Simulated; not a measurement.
# Ru2USi2, a composed functional: a self-consistent calculation at fixed positions

Program: an electronic-structure code (development build), plane waves with its own PAW datasets. The cell matches entry 1538712 of the Crystallography Open Database, at 1.003 times its volume per atom.

## Input

Lengths are in Å, energies in eV and positions fractional. Keys for the starting density, mixing and convergence are left out.

```yaml
crystal:
  lattice:
    - [-2.06663625, 2.06663625, 4.79245388]
    - [2.06663625, -2.06663625, 4.79245388]
    - [2.06663625, 2.06663625, -4.79245388]
  atoms:
    - { symbol: Ru, position: [0.75, 0.25, 0.5] }
    - { symbol: Ru, position: [0.25, 0.75, 0.5] }
    - { symbol: U, position: [0.0, 0.0, 0.0] }
    - { symbol: Si, position: [0.371, 0.371, 0.0] }
    - { symbol: Si, position: [0.629, 0.629, 0.0] }
kpoints:
  mp_grid: { grid: [5, 5, 6], shift: [0.5, 0.5, 0.0] }
magnetization:
  spin_polarized: false
scf:
  occupations: { method: fermi_dirac }
  lower_state_search: "off"
hamiltonian:
  pseudopotentials: { kind: paw }
  xc: { exchange: { pbe: 0.13, rpbe: 0.87 }, correlation: lda }
basis:
  ecutwfc: 420
```

## Result

- Free energy: -27391.2984 eV per cell, -5478.2597 eV per atom (its zero depends on the PAW datasets)
- Energy extrapolated to zero smearing: -27391.1913 eV per cell
- Valence electrons: 54
- k-points at the start of the run: 48
- Spin: not polarised

Electrons near each atom are the smooth valence density's integral over a sphere (radii in Å: Ru 1.40, U 1.40, Si 1.40). The spheres may overlap, only waves up to 11 Å⁻¹ are summed, and the values aren't ionic charges.

| Atom | Electrons |
|---|---|
| Ru 1 | 15.58 |
| Ru 2 | 15.58 |
| U 3 | 10.85 |
| Si 4 | 4.09 |
| Si 5 | 4.09 |

Long-wave Fourier components of the smooth valence density, as the integral over the cell of the density times exp(-iG·r), in electrons:

| h k l | d, Å | Re | Im |
|---|---|---|---|
| 1 1 -1 | 4.793 | -16.9 | 0.00 |
| 0 1 0 | 3.795 | 5.01 | 0.00 |
| 0 1 -1 | 3.795 | 5.01 | 0.00 |
| 1 0 0 | 3.795 | 5.01 | 0.00 |
| 1 0 -1 | 3.795 | 5.01 | 0.00 |
| 0 0 1 | 2.923 | -11.8 | 0.00 |
| 1 -1 0 | 2.923 | -11.8 | 0.00 |
| 1 2 -2 | 2.528 | 4.86 | 0.00 |
| 1 2 -1 | 2.528 | 4.86 | 0.00 |
| 2 1 -2 | 2.528 | 4.86 | 0.00 |
| 2 1 -1 | 2.528 | 4.86 | 0.00 |
| 0 2 -1 | 2.495 | 19.7 | 0.00 |
| 1 1 0 | 2.495 | 19.7 | 0.00 |
| 1 1 -2 | 2.495 | 19.7 | 0.00 |

This state isn't known to be the ground state.
